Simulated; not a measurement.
# S2CsIr2, PBE with spin-orbit coupling: a self-consistent calculation at fixed positions

Program: an electronic-structure code (development build), plane waves with its own PAW datasets. The cell is a known structure type with other elements put in, then strained and with its atoms displaced. It was generated, and needn't be a real material.

## Input

Lengths are in Å, energies in eV and positions fractional. Keys for the starting density, mixing and convergence are left out.

```yaml
crystal:
  lattice:
    - [-0.007416, 4.015396, 0.00186]
    - [4.020977, -0.007416, -0.004124]
    - [2.013759, 2.000844, -6.800464]
  atoms:
    - { symbol: S, position: [0.304944, 0.341784, 0.310835] }
    - { symbol: S, position: [0.617945, 0.64065, 0.720666] }
    - { symbol: Cs, position: [0.975764, 0.955963, 0.007086] }
    - { symbol: Ir, position: [0.708198, 0.207698, 0.479893], spin: 1, spin_axis: [0.27327, 0.27151, -0.92282] }
    - { symbol: Ir, position: [0.235286, 0.6994, 0.532013], spin: 1, spin_axis: [0.27327, 0.27151, -0.92282] }
kpoints:
  mp_grid: { grid: [5, 5, 3], shift: [0.5, 0.5, 0.5] }
magnetization:
  noncollinear: true
  spin_orbit: true
scf:
  occupations: { method: fermi_dirac, width: 0.0418 }
hamiltonian:
  pseudopotentials: { kind: paw_fr }
  xc: pbe
basis:
  ecutwfc: 420
```

## Result

- Free energy: -31414.3090 eV per cell, -6282.8618 eV per atom (its zero depends on the PAW datasets)
- Energy extrapolated to zero smearing: -31414.3017 eV per cell
- Valence electrons: 55
- k-points at the start of the run: 75
- Spin: spinor wavefunctions, with every site's spin moment under 0.01 μB

Electrons near each atom are the smooth valence density's integral over a sphere (radii in Å: S 1.32, Cs 1.40, Ir 1.40). The spheres may overlap, only waves up to 11 Å⁻¹ are summed, and the values aren't ionic charges.

| Atom | Electrons |
|---|---|
| S 1 | 5.62 |
| S 2 | 5.52 |
| Cs 3 | 6.73 |
| Ir 4 | 16.07 |
| Ir 5 | 16.03 |

Long-wave Fourier components of the smooth valence density, as its integral over the cell times exp(-iG·r), in electrons:

| h k l | d, Å | Re | Im |
|---|---|---|---|
| 0 0 1 | 6.799 | -25.7 | 1.09 |
| 0 1 1 | 3.858 | -3.27 | 0.37 |
| 0 1 0 | 3.854 | -0.56 | 0.81 |
| 1 0 0 | 3.852 | -1.54 | -0.62 |
| 1 0 1 | 3.850 | 5.80 | 0.63 |
| 0 0 2 | 3.400 | 19.3 | -0.83 |
| 0 1 2 | 3.011 | 13.4 | 1.20 |
| 1 0 -1 | 3.007 | 5.96 | 1.88 |
| 0 1 -1 | 3.005 | 11.1 | 2.92 |
| 1 0 2 | 3.004 | -0.43 | -0.45 |
| 1 -1 0 | 2.846 | -11.3 | 2.72 |
| 1 1 1 | 2.836 | -9.56 | -5.77 |
| 1 -1 -1 | 2.628 | 18.1 | -1.85 |
| 1 -1 1 | 2.624 | 17.6 | -2.94 |

This state isn't known to be the ground state.
